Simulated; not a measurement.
# ZrGa3, PBE: a self-consistent calculation at fixed positions

Program: an electronic-structure code (development build), plane waves with its own PAW datasets. The cell is a known structure type with other elements put in, at an estimated volume. It was generated, and needn't be a real material.

## Input

Lengths are in Å, energies in eV and positions fractional. Keys for the starting density, mixing and convergence are left out.

```yaml
crystal:
  lattice:
    - [0.0, 3.834412, 0.0]
    - [3.834412, 0.0, 0.0]
    - [1.917206, 1.917206, -4.46179]
  atoms:
    - { symbol: Zr, position: [0.0, 0.0, 0.0] }
    - { symbol: Ga, position: [0.5, 0.5, 0.0] }
    - { symbol: Ga, position: [0.75, 0.25, 0.5] }
    - { symbol: Ga, position: [0.25, 0.75, 0.5] }
kpoints:
  mp_grid: { grid: [5, 5, 4], shift: [0.0, 0.0, 0.5] }
magnetization:
  spin_polarized: false
scf:
  occupations: { method: gaussian, width: 0.013 }
  lower_state_search: "off"
hamiltonian:
  pseudopotentials: { kind: paw }
  xc: pbe
basis:
  ecutwfc: 420
```

## Result

- Free energy: -15534.6773 eV per cell, -3883.6693 eV per atom (its zero depends on the PAW datasets)
- Energy extrapolated to zero smearing: -15534.6773 eV per cell
- Valence electrons: 51
- k-points at the start of the run: 30
- Spin: not polarised

Electrons near each atom are the smooth valence density's integral over a sphere (radii in Å: Zr 1.40, Ga 1.40). The spheres may overlap, only waves up to 11 Å⁻¹ are summed, and the values aren't ionic charges.

| Atom | Electrons |
|---|---|
| Zr 1 | 10.26 |
| Ga 2 | 12.25 |
| Ga 3 | 12.19 |
| Ga 4 | 12.19 |

Long-wave Fourier components of the smooth valence density, as its integral over the cell times exp(-iG·r), in electrons:

| h k l | d, Å | Re | Im |
|---|---|---|---|
| 0 0 1 | 4.462 | -2.32 | 0.00 |
| 0 1 0 | 3.523 | -2.80 | 0.00 |
| 1 0 0 | 3.523 | -2.80 | 0.00 |
| 0 1 1 | 3.523 | -2.79 | 0.00 |
| 1 0 1 | 3.523 | -2.79 | 0.00 |
| 1 1 1 | 2.711 | -3.38 | 0.00 |
| 1 -1 0 | 2.711 | -3.38 | 0.00 |
| 0 1 2 | 2.350 | -3.65 | 0.00 |
| 0 1 -1 | 2.350 | -3.65 | 0.00 |
| 1 0 2 | 2.350 | -3.65 | 0.00 |
| 1 0 -1 | 2.350 | -3.65 | 0.00 |
| 1 1 0 | 2.317 | 27.2 | 0.00 |
| 1 1 2 | 2.317 | 27.2 | 0.00 |
| 1 -1 1 | 2.317 | 27.2 | 0.00 |

This state isn't known to be the ground state.
